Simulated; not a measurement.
# I4F4O8, PBE: a self-consistent calculation at fixed positions

Program: an electronic-structure code (development build), plane waves with its own PAW datasets. The cell matches entry 4320644 of the Crystallography Open Database, at 0.997 times its volume per atom.

## Input

Lengths are in Å, energies in eV and positions fractional. Keys for the starting density, mixing and convergence are left out.

```yaml
crystal:
  lattice:
    - [5.436748, 0.0, 0.0]
    - [0.0, 5.661531, 0.0]
    - [0.0, 0.0, 7.682578]
  atoms:
    - { symbol: I, position: [0.20529, 0.6001, 0.16435] }
    - { symbol: I, position: [0.29471, 0.3999, 0.66435] }
    - { symbol: I, position: [0.70529, 0.8999, 0.83565] }
    - { symbol: I, position: [0.79471, 0.1001, 0.33565] }
    - { symbol: F, position: [0.3659, 0.3221, 0.0846] }
    - { symbol: F, position: [0.1341, 0.6779, 0.5846] }
    - { symbol: F, position: [0.8659, 0.1779, 0.9154] }
    - { symbol: F, position: [0.6341, 0.8221, 0.4154] }
    - { symbol: O, position: [0.9369, 0.4463, 0.2431] }
    - { symbol: O, position: [0.5631, 0.5537, 0.7431] }
    - { symbol: O, position: [0.4369, 0.0537, 0.7569] }
    - { symbol: O, position: [0.0631, 0.9463, 0.2569] }
    - { symbol: O, position: [0.1046, 0.6642, 0.9502] }
    - { symbol: O, position: [0.3954, 0.3358, 0.4502] }
    - { symbol: O, position: [0.6046, 0.8358, 0.0498] }
    - { symbol: O, position: [0.8954, 0.1642, 0.5498] }
kpoints:
  mp_grid: { grid: [4, 3, 3], shift: [0.0, 0.0, 0.5] }
magnetization:
  spin_polarized: false
scf:
  occupations: { method: fermi_dirac }
  lower_state_search: "off"
hamiltonian:
  pseudopotentials: { kind: paw }
  xc: pbe
basis:
  ecutwfc: 420
```

## Result

- Free energy: -37803.5626 eV per cell, -2362.7227 eV per atom (its zero depends on the PAW datasets)
- Energy extrapolated to zero smearing: -37803.5626 eV per cell
- Valence electrons: 144
- k-points at the start of the run: 12
- Spin: not polarised

Electrons near each atom are the smooth valence density's integral over a sphere (radii in Å: I 1.40, F 0.96, O 0.95). The spheres may overlap, only waves up to 11 Å⁻¹ are summed, and the values aren't ionic charges.

| Atom | Electrons |
|---|---|
| I 1 | 15.92 |
| I 2 | 15.92 |
| I 3 | 15.92 |
| I 4 | 15.92 |
| F 5 | 6.73 |
| F 6 | 6.73 |
| F 7 | 6.73 |
| F 8 | 6.73 |
| O 9 | 5.77 |
| O 10 | 5.77 |
| O 11 | 5.77 |
| O 12 | 5.77 |
| O 13 | 5.75 |
| O 14 | 5.75 |
| O 15 | 5.75 |
| O 16 | 5.75 |

Long-wave Fourier components of the smooth valence density, as the integral over the cell of the density times exp(-iG·r), in electrons:

| h k l | d, Å | Re | Im |
|---|---|---|---|
| 0 1 1 | 4.558 | 0.00 | 13.0 |
| 0 1 -1 | 4.558 | 0.00 | 13.0 |
| 1 0 1 | 4.438 | 0.00 | -17.9 |
| 1 0 -1 | 4.438 | 0.00 | 17.9 |
| 1 1 0 | 3.921 | 0.00 | 43.3 |
| 1 -1 0 | 3.921 | 0.00 | 43.3 |
| 0 0 2 | 3.841 | -14.0 | 0.00 |
| 1 1 1 | 3.493 | -7.40 | -12.7 |
| 1 1 -1 | 3.493 | -7.40 | 12.7 |
| 1 -1 1 | 3.493 | -7.40 | 12.7 |
| 1 -1 -1 | 3.493 | -7.40 | -12.7 |
| 0 1 2 | 3.179 | 0.00 | 33.6 |
| 0 1 -2 | 3.179 | 0.00 | -33.6 |
| 1 0 2 | 3.137 | -41.5 | 0.00 |

This state isn't known to be the ground state.
